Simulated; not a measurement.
# Cs4Sn2As4, r2SCAN: a self-consistent calculation at fixed positions

Program: an electronic-structure code (development build), plane waves with its own PAW datasets. The cell is a known structure type with other elements put in, at an estimated volume. It was generated, and needn't be a real material.

## Input

Lengths are in Å, energies in eV and positions fractional. Keys for the starting density, mixing and convergence are left out.

```yaml
crystal:
  lattice:
    - [0.0, 0.0, 7.014396]
    - [7.059866, -3.765868, 3.507198]
    - [7.059866, 3.765868, -3.507198]
  atoms:
    - { symbol: Cs, position: [0.3417, 0.0125, 0.6959] }
    - { symbol: Cs, position: [0.6583, 0.9875, 0.3041] }
    - { symbol: Cs, position: [0.1583, 0.6959, 0.0125] }
    - { symbol: Cs, position: [0.8417, 0.3041, 0.9875] }
    - { symbol: Sn, position: [0.25, 0.5, 0.5] }
    - { symbol: Sn, position: [0.75, 0.5, 0.5] }
    - { symbol: As, position: [0.3189, 0.7838, 0.4216] }
    - { symbol: As, position: [0.6811, 0.2162, 0.5784] }
    - { symbol: As, position: [0.1811, 0.4216, 0.7838] }
    - { symbol: As, position: [0.8189, 0.5784, 0.2162] }
kpoints:
  mp_grid: { grid: [4, 3, 3], shift: [0.5, 0.5, 0.5] }
magnetization:
  spin_polarized: false
scf:
  occupations: { method: gaussian, width: 0.0195 }
  lower_state_search: "off"
hamiltonian:
  pseudopotentials: { kind: paw }
  xc: r2scan
basis:
  ecutwfc: 500
```

## Result

- Free energy: -54284.9017 eV per cell, -5428.4902 eV per atom (its zero depends on the PAW datasets)
- Energy extrapolated to zero smearing: -54284.9017 eV per cell
- Valence electrons: 124
- k-points at the start of the run: 12
- Spin: not polarised

Electrons near each atom are the smooth valence density's integral over a sphere (radii in Å: Cs 1.40, Sn 1.40, As 1.40). The spheres may overlap, only waves up to 11 Å⁻¹ are summed, and the values aren't ionic charges.

| Atom | Electrons |
|---|---|
| Cs 1 | 6.70 |
| Cs 2 | 6.70 |
| Cs 3 | 6.70 |
| Cs 4 | 6.70 |
| Sn 5 | 12.29 |
| Sn 6 | 12.29 |
| As 7 | 14.07 |
| As 8 | 14.07 |
| As 9 | 14.07 |
| As 10 | 14.07 |

Long-wave Fourier components of the smooth valence density, as its integral over the cell times exp(-iG·r), in electrons:

| h k l | d, Å | Re | Im |
|---|---|---|---|
| 0 1 1 | 7.060 | 33.0 | 0.00 |
| 0 1 0 | 6.645 | -33.8 | 0.00 |
| 0 0 1 | 6.645 | -33.8 | 0.00 |
| 1 2 0 | 4.152 | 26.5 | 0.00 |
| 1 0 -2 | 4.152 | -26.5 | 0.00 |
| 1 1 1 | 4.152 | -26.5 | 0.00 |
| 1 -1 -1 | 4.152 | 26.5 | 0.00 |
| 0 2 1 | 3.991 | -21.8 | 0.00 |
| 0 1 2 | 3.991 | -21.8 | 0.00 |
| 0 1 -1 | 3.766 | -17.7 | 0.00 |
| 0 2 2 | 3.530 | -33.0 | 0.00 |
| 2 1 -1 | 3.507 | 42.5 | 0.00 |
| 0 2 0 | 3.323 | 11.1 | 0.00 |
| 0 0 2 | 3.323 | 11.1 | 0.00 |

This state isn't known to be the ground state.
